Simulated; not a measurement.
# In4C4F4, r2SCAN: a self-consistent calculation at fixed positions

Program: an electronic-structure code (development build), plane waves with its own PAW datasets. The cell is a known structure type with other elements put in, then strained and with its atoms displaced. It was generated, and needn't be a real material.

## Input

Lengths are in Å, energies in eV and positions fractional. Keys for the starting density, mixing and convergence are left out.

```yaml
crystal:
  lattice:
    - [7.47049, -0.254595, 0.017823]
    - [-0.340892, 10.243068, -0.123313]
    - [0.010196, -0.052687, 4.206279]
  atoms:
    - { symbol: In, position: [0.470869, 0.377048, 0.25489] }
    - { symbol: In, position: [0.529799, 0.625118, 0.742366] }
    - { symbol: In, position: [0.971655, 0.125883, 0.747265] }
    - { symbol: In, position: [0.030099, 0.874949, 0.248991] }
    - { symbol: C, position: [0.260495, 0.190447, 0.252554] }
    - { symbol: C, position: [0.738772, 0.810381, 0.749685] }
    - { symbol: C, position: [0.759641, 0.311106, 0.747548] }
    - { symbol: C, position: [0.23759, 0.690587, 0.253941] }
    - { symbol: F, position: [0.142369, 0.093073, 0.243165] }
    - { symbol: F, position: [0.855433, 0.907527, 0.753488] }
    - { symbol: F, position: [0.641015, 0.406877, 0.755617] }
    - { symbol: F, position: [0.357923, 0.59537, 0.259168] }
kpoints:
  mp_grid: { grid: [3, 2, 4], shift: [0.5, 0.5, 0.5] }
magnetization:
  spin_polarized: false
scf:
  occupations: { method: gaussian, width: 0.0915 }
  lower_state_search: "off"
hamiltonian:
  pseudopotentials: { kind: paw }
  xc: r2scan
basis:
  ecutwfc: 500
```

## Result

- Free energy: -26662.5524 eV per cell, -2221.8794 eV per atom (its zero depends on the PAW datasets)
- Energy extrapolated to zero smearing: -26662.5285 eV per cell
- Valence electrons: 96
- k-points at the start of the run: 12
- Spin: not polarised

Electrons near each atom are the smooth valence density's integral over a sphere (radii in Å: In 1.40, C 1.06, F 0.96). The spheres may overlap, only waves up to 11 Å⁻¹ are summed, and the values aren't ionic charges.

| Atom | Electrons |
|---|---|
| In 1 | 11.38 |
| In 2 | 11.39 |
| In 3 | 11.36 |
| In 4 | 11.36 |
| C 5 | 4.16 |
| C 6 | 4.20 |
| C 7 | 3.76 |
| C 8 | 3.75 |
| F 9 | 6.96 |
| F 10 | 6.96 |
| F 11 | 6.87 |
| F 12 | 6.86 |

Long-wave Fourier components of the smooth valence density, as its integral over the cell times exp(-iG·r), in electrons:

| h k l | d, Å | Re | Im |
|---|---|---|---|
| 0 1 0 | 10.223 | -0.17 | 0.14 |
| 1 0 0 | 7.458 | -0.20 | -0.05 |
| 1 -1 0 | 6.228 | 43.9 | 0.11 |
| 1 1 0 | 5.841 | 43.2 | -0.27 |
| 0 2 0 | 5.112 | 0.05 | -0.02 |
| 1 -2 0 | 4.355 | 18.1 | 0.28 |
| 0 0 1 | 4.205 | -0.77 | 0.00 |
| 1 2 0 | 4.090 | -18.3 | 0.04 |
| 0 1 -1 | 3.923 | 0.71 | -0.31 |
| 0 1 1 | 3.856 | 1.03 | -0.29 |
| 2 0 0 | 3.729 | 17.5 | -0.42 |
| 1 0 1 | 3.669 | -34.0 | 0.20 |
| 1 0 -1 | 3.658 | 35.7 | 0.44 |
| 2 -1 0 | 3.582 | 1.69 | 0.08 |

This state isn't known to be the ground state.
